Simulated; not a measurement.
# C4B4Tb2, RPBE +U: a self-consistent calculation at fixed positions

Program: an electronic-structure code (development build), plane waves with its own PAW datasets. The cell is a slab in vacuum. It was generated, and needn't be a real material.

## Input

Lengths are in Å, energies in eV and positions fractional. Keys for the starting density, mixing and convergence are left out.

```yaml
crystal:
  lattice:
    - [5.112707, 0.0, 0.0]
    - [-0.002525, 6.484624, 0.0]
    - [0.0, 0.0, 19.34379835]
  atoms:
    - { symbol: C, position: [0.682329, 0.025174, 0.48891965], spin: 0.0 }
    - { symbol: C, position: [0.150119, 0.155448, 0.52167925], spin: 0.0 }
    - { symbol: C, position: [0.339398, 0.812106, 0.44042205], spin: 0.0 }
    - { symbol: C, position: [0.846491, 0.379036, 0.56027127], spin: 0.0 }
    - { symbol: B, position: [0.872041, 0.165855, 0.52023064], spin: 0.0 }
    - { symbol: B, position: [0.37155, 0.021952, 0.48436852], spin: 0.0 }
    - { symbol: B, position: [0.156507, 0.360035, 0.56058268], spin: 0.0 }
    - { symbol: B, position: [0.634081, 0.829155, 0.43941732], spin: 0.0 }
    - { symbol: Tb, position: [0.018293, 0.766359, 0.54106047], spin: 6.0 }
    - { symbol: Tb, position: [0.487624, 0.415738, 0.46558379], spin: -6.0 }
  symmetry: { detect: false, time_reversal: true }
kpoints:
  mp_grid: { grid: [4, 3, 1], shift: [0.0, 0.5, 0.0] }
magnetization:
  spin_polarized: true
scf:
  occupations: { method: fermi_dirac }
  lower_state_search: "off"
hamiltonian:
  pseudopotentials: { kind: paw }
  xc: rpbe
  hubbard:
    projectors: all-electron-ortho-atomic
    sites: [{ species: Tb, l: f, u_eff: 3.57 }]
efield:
  axis: 3
  dipole_correction: true
  amplitude: -0.166
basis:
  ecutwfc: 420
```

## Result

- Free energy: -21540.5134 eV per cell, -2154.0513 eV per atom (its zero depends on the PAW datasets)
- Energy extrapolated to zero smearing: -21540.4405 eV per cell
- Valence electrons: 66
- k-points at the start of the run: 7
- Spin: collinear
- Total spin moment of the cell: about 0.0 μB

Electrons near each atom are the smooth valence density's integral over a sphere (radii in Å: C 1.06, B 1.15, Tb 1.40). The spheres may overlap, only waves up to 11 Å⁻¹ are summed, and the values aren't ionic charges. The spin moments are the program's own, from other spheres that don't overlap.

| Atom | Electrons | Spin moment, μB |
|---|---|---|
| C 1 | 4.30 | 0.01 |
| C 2 | 4.44 | -0.01 |
| C 3 | 3.95 | 0.01 |
| C 4 | 3.87 | -0.04 |
| B 5 | 4.21 | 0.00 |
| B 6 | 3.63 | 0.00 |
| B 7 | 3.33 | -0.02 |
| B 8 | 3.24 | 0.02 |
| Tb 9 | 16.66 | 5.91 |
| Tb 10 | 16.69 | -5.91 |

Long-wave Fourier components of the smooth valence density, as its integral over the cell times exp(-iG·r), in electrons:

| h k l | d, Å | Re | Im |
|---|---|---|---|
| 0 0 1 | 19.344 | -62.9 | 1.16 |
| 0 0 2 | 9.672 | 54.2 | -2.08 |
| 0 1 0 | 6.485 | -4.96 | 3.13 |
| 0 0 3 | 6.448 | -42.0 | 2.59 |
| 0 1 1 | 6.148 | 3.25 | -2.09 |
| 0 1 -1 | 6.148 | 5.86 | -3.39 |
| 0 1 2 | 5.386 | -0.53 | 0.06 |
| 0 1 -2 | 5.386 | -6.36 | 3.22 |
| 1 0 0 | 5.113 | 0.42 | -2.94 |
| 1 0 1 | 4.943 | -0.72 | 12.7 |
| 1 0 -1 | 4.943 | 0.19 | -7.14 |
| 0 0 4 | 4.836 | 28.5 | -2.65 |
| 0 1 3 | 4.572 | -3.02 | 2.83 |
| 0 1 -3 | 4.572 | 6.80 | -3.00 |

This state isn't known to be the ground state. An open f shell has many self-consistent states, and a run often ends in a higher one.
